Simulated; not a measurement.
# Sb2Au, r2SCAN0: a self-consistent calculation at fixed positions

Program: an electronic-structure code (development build), plane waves with its own PAW datasets. The cell is a crystal's, with a point defect. It was generated, and needn't be a real material.

## Input

Lengths are in Å, energies in eV and positions fractional. Keys for the starting density, mixing and convergence are left out.

```yaml
crystal:
  lattice:
    - [-0.02513, 3.278126, 3.230154]
    - [3.27365, -0.021569, 3.226593]
    - [3.256939, 3.257853, -0.004858]
  atoms:
    - { symbol: Sb, position: [0.021673, 0.995114, 0.023182] }
    - { symbol: Au, position: [0.198063, 0.336213, 0.177594] }
    - { symbol: Sb, position: [0.8032, 0.754215, 0.682487] }
kpoints:
  mp_grid: { grid: [3, 3, 3], shift: [0, 0, 0] }
magnetization:
  spin_polarized: false
scf:
  occupations: { method: fermi_dirac }
hamiltonian:
  pseudopotentials: { kind: paw }
  xc: r2scan0
basis:
  ecutwfc: 500
```

## Result

The hybrid ran on the mesh above. Its free energy and density were then corrected to a 5×5×5 mesh, by adding the change that an r2SCAN run showed between the two meshes.

- Free energy: -26155.8585 eV per cell, -8718.6195 eV per atom (its zero depends on the PAW datasets)
- Valence electrons: 49
- k-points at the start of the run: 14
- Spin: not polarised

Electrons near each atom are the smooth valence density's integral over a sphere (radii in Å: Sb 1.40, Au 1.40). The spheres may overlap, only waves up to 11 Å⁻¹ are summed, and the values aren't ionic charges.

| Atom | Electrons |
|---|---|
| Sb 1 | 13.46 |
| Au 2 | 18.06 |
| Sb 3 | 13.25 |

Long-wave Fourier components of the smooth valence density, as its integral over the cell times exp(-iG·r), in electrons:

| h k l | d, Å | Re | Im |
|---|---|---|---|
| 1 0 0 | 3.785 | 18.2 | -4.71 |
| 0 1 0 | 3.780 | 3.56 | -1.15 |
| 0 0 1 | 3.755 | 12.1 | -4.44 |
| 1 1 1 | 3.747 | 7.44 | 0.49 |
| 1 0 1 | 3.279 | -9.28 | -12.4 |
| 0 1 1 | 3.278 | -11.9 | -3.67 |
| 1 1 0 | 3.231 | -11.6 | 5.00 |
| 1 -1 0 | 2.333 | 19.3 | 3.57 |
| 1 0 -1 | 2.304 | 20.6 | -5.78 |
| 1 1 2 | 2.303 | 19.1 | 6.20 |
| 0 1 -1 | 2.302 | 17.7 | -9.14 |
| 2 1 1 | 2.301 | 20.4 | 0.30 |
| 1 2 1 | 2.298 | 21.9 | -3.86 |
| 1 -1 -1 | 1.982 | -0.92 | 1.96 |

This state isn't known to be the ground state.
